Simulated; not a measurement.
# CH2Br, r2SCAN: a self-consistent calculation at fixed positions

Program: an electronic-structure code (development build), plane waves with its own PAW datasets. The system is an isolated atom, molecule or cluster in a periodic box.

## Input

Lengths are in Å, energies in eV and positions fractional. Keys for the starting density, mixing and convergence are left out.

```yaml
crystal:
  lattice:
    - [9.354398, 0.0, 0.0]
    - [0.0, 10.553098, 0.0]
    - [0.0, 0.0, 9.783287]
  atoms:
    - { symbol: C, position: [0.512124553, 0.534528658, 0.436708798], spin: 1.0 }
    - { symbol: H, position: [0.414759496, 0.584985529, 0.418534] }
    - { symbol: Br, position: [0.475004724, 0.400558693, 0.581466] }
    - { symbol: H, position: [0.585240504, 0.599441307, 0.47596144] }
kpoints:
  mp_grid: { grid: [1, 1, 1], shift: [0.0, 0.0, 0.0] }
magnetization:
  spin_polarized: true
scf:
  occupations: { method: fermi_dirac }
hamiltonian:
  pseudopotentials: { kind: paw }
  xc: r2scan
basis:
  ecutwfc: 500
```

## Result

- Free energy: -3074.5115 eV per cell, -768.6279 eV per atom (its zero depends on the PAW datasets)
- Energy extrapolated to zero smearing: -3074.5115 eV per cell
- Valence electrons: 13
- k-points at the start of the run: 1
- Spin: collinear
- Total spin moment of the cell: about 1.0 μB

Electrons near each atom are the smooth valence density's integral over a sphere (radii in Å: C 1.06, H 0.66, Br 1.40). The spheres may overlap, only waves up to 11 Å⁻¹ are summed, and the values aren't ionic charges. The spin moments are the program's own, from other spheres that don't overlap.

| Atom | Electrons | Spin moment, μB |
|---|---|---|
| C 1 | 3.99 | 0.16 |
| H 2 | 0.90 | 0.00 |
| Br 3 | 6.07 | 0.05 |
| H 4 | 0.94 | 0.00 |

Long-wave Fourier components of the smooth valence density, as its integral over the cell times exp(-iG·r), in electrons:

| h k l | d, Å | Re | Im |
|---|---|---|---|
| 0 1 0 | 10.553 | -10.6 | -2.08 |
| 0 0 1 | 9.783 | -10.9 | 1.12 |
| 1 0 0 | 9.354 | -11.7 | -0.70 |
| 0 1 1 | 7.175 | 11.2 | 0.96 |
| 0 1 -1 | 7.175 | 6.61 | 2.09 |
| 1 1 0 | 7.000 | 8.95 | 2.38 |
| 1 -1 0 | 7.000 | 10.2 | -1.36 |
| 1 0 1 | 6.761 | 10.2 | -0.46 |
| 1 0 -1 | 6.761 | 9.35 | 1.48 |
| 1 1 1 | 5.693 | -9.82 | -1.52 |
| 1 1 -1 | 5.693 | -5.11 | -1.95 |
| 1 -1 1 | 5.693 | -6.84 | 1.76 |
| 1 -1 -1 | 5.693 | -10.3 | 0.29 |
| 0 2 0 | 5.277 | 5.41 | 2.14 |

This state isn't known to be the ground state.
